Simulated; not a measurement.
# O2SeLa2, PBE: a self-consistent calculation at fixed positions

Program: an electronic-structure code (development build), plane waves with its own PAW datasets. The cell is a known structure type with other elements put in, at an estimated volume. It was generated, and needn't be a real material.

## Input

Lengths are in Å, energies in eV and positions fractional. Keys for the starting density, mixing and convergence are left out.

```yaml
crystal:
  lattice:
    - [4.041666, 0.0, 0.0]
    - [-2.020833, 3.50019, 0.0]
    - [0.0, 0.0, 7.133808]
  atoms:
    - { symbol: O, position: [0.3333, 0.6667, 0.62] }
    - { symbol: O, position: [0.6667, 0.3333, 0.38] }
    - { symbol: Se, position: [0.0, 0.0, 0.0] }
    - { symbol: La, position: [0.3333, 0.6667, 0.29] }
    - { symbol: La, position: [0.6667, 0.3333, 0.71] }
kpoints:
  mp_grid: { grid: [5, 5, 3], shift: [0.0, 0.0, 0.5] }
magnetization:
  spin_polarized: false
scf:
  occupations: { method: fermi_dirac, width: 0.0328 }
  lower_state_search: "off"
hamiltonian:
  pseudopotentials: { kind: paw }
  xc: pbe
basis:
  ecutwfc: 420
```

## Result

- Free energy: -19114.6175 eV per cell, -3822.9235 eV per atom (its zero depends on the PAW datasets)
- Energy extrapolated to zero smearing: -19114.6175 eV per cell
- Valence electrons: 50
- k-points at the start of the run: 24
- Spin: not polarised

Electrons near each atom are the smooth valence density's integral over a sphere (radii in Å: O 0.95, Se 1.40, La 1.40). The spheres may overlap, only waves up to 11 Å⁻¹ are summed, and the values aren't ionic charges.

| Atom | Electrons |
|---|---|
| O 1 | 5.69 |
| O 2 | 5.69 |
| Se 3 | 15.16 |
| La 4 | 8.28 |
| La 5 | 8.28 |

Long-wave Fourier components of the smooth valence density, as its integral over the cell times exp(-iG·r), in electrons:

| h k l | d, Å | Re | Im |
|---|---|---|---|
| 0 0 1 | 7.134 | 2.10 | 0.00 |
| 0 0 2 | 3.567 | 3.65 | 0.00 |
| 0 1 0 | 3.500 | 1.85 | 0.00 |
| 1 0 0 | 3.500 | 1.85 | 0.00 |
| 1 -1 0 | 3.500 | 1.84 | 0.00 |
| 0 1 1 | 3.142 | 17.6 | 0.00 |
| 0 1 -1 | 3.142 | 14.1 | 0.00 |
| 1 0 1 | 3.142 | 14.1 | 0.00 |
| 1 0 -1 | 3.142 | 17.6 | 0.00 |
| 1 -1 1 | 3.142 | 17.6 | 0.00 |
| 1 -1 -1 | 3.142 | 14.1 | 0.00 |
| 0 1 2 | 2.498 | 16.2 | 0.00 |
| 0 1 -2 | 2.498 | 7.29 | 0.00 |
| 1 0 2 | 2.498 | 7.29 | 0.00 |

This state isn't known to be the ground state.
